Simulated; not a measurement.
# YGe2Rh2, PBE: a self-consistent calculation at fixed positions

Program: an electronic-structure code (development build), plane waves with its own PAW datasets. The cell matches entry 1538025 of the Crystallography Open Database, at 0.975 times its volume per atom.

## Input

Lengths are in Å, energies in eV and positions fractional. Keys for the starting density, mixing and convergence are left out.

```yaml
crystal:
  lattice:
    - [0.0, 4.068747, 0.0]
    - [4.068747, 0.0, 0.0]
    - [2.034374, 2.034374, -5.060895]
  atoms:
    - { symbol: "Y", position: [0.0, 0.0, 0.0] }
    - { symbol: Ge, position: [0.378, 0.378, 0.244] }
    - { symbol: Ge, position: [0.622, 0.622, 0.756] }
    - { symbol: Rh, position: [0.75, 0.25, 0.5] }
    - { symbol: Rh, position: [0.25, 0.75, 0.5] }
kpoints:
  mp_grid: { grid: [5, 5, 4], shift: [0.5, 0.5, 0.5] }
magnetization:
  spin_polarized: false
scf:
  occupations: { method: fermi_dirac }
  lower_state_search: "off"
hamiltonian:
  pseudopotentials: { kind: paw }
  xc: pbe
basis:
  ecutwfc: 420
```

## Result

- Free energy: -25248.7471 eV per cell, -5049.7494 eV per atom (its zero depends on the PAW datasets)
- Energy extrapolated to zero smearing: -25248.7056 eV per cell
- Valence electrons: 73
- k-points at the start of the run: 30
- Spin: not polarised

Electrons near each atom are the smooth valence density's integral over a sphere (radii in Å: Y 1.40, Ge 1.40, Rh 1.40). The spheres may overlap, only waves up to 11 Å⁻¹ are summed, and the values aren't ionic charges.

| Atom | Electrons |
|---|---|
| Y 1 | 8.91 |
| Ge 2 | 13.55 |
| Ge 3 | 13.55 |
| Rh 4 | 16.59 |
| Rh 5 | 16.59 |

Long-wave Fourier components of the smooth valence density, as its integral over the cell times exp(-iG·r), in electrons:

| h k l | d, Å | Re | Im |
|---|---|---|---|
| 0 0 1 | 5.061 | -19.6 | 0.00 |
| 0 1 0 | 3.775 | -9.05 | 0.00 |
| 0 1 1 | 3.775 | -9.05 | 0.00 |
| 1 0 0 | 3.775 | -9.05 | 0.00 |
| 1 0 1 | 3.775 | -9.05 | 0.00 |
| 1 -1 0 | 2.877 | 3.11 | 0.00 |
| 1 1 1 | 2.877 | 3.11 | 0.00 |
| 0 1 2 | 2.597 | 16.1 | 0.00 |
| 0 1 -1 | 2.597 | 16.1 | 0.00 |
| 1 0 2 | 2.597 | 16.1 | 0.00 |
| 1 0 -1 | 2.597 | 16.1 | 0.00 |
| 0 0 2 | 2.530 | 4.85 | 0.00 |
| 1 1 0 | 2.501 | 22.7 | 0.00 |
| 1 -1 1 | 2.501 | 22.7 | 0.00 |

This state isn't known to be the ground state.
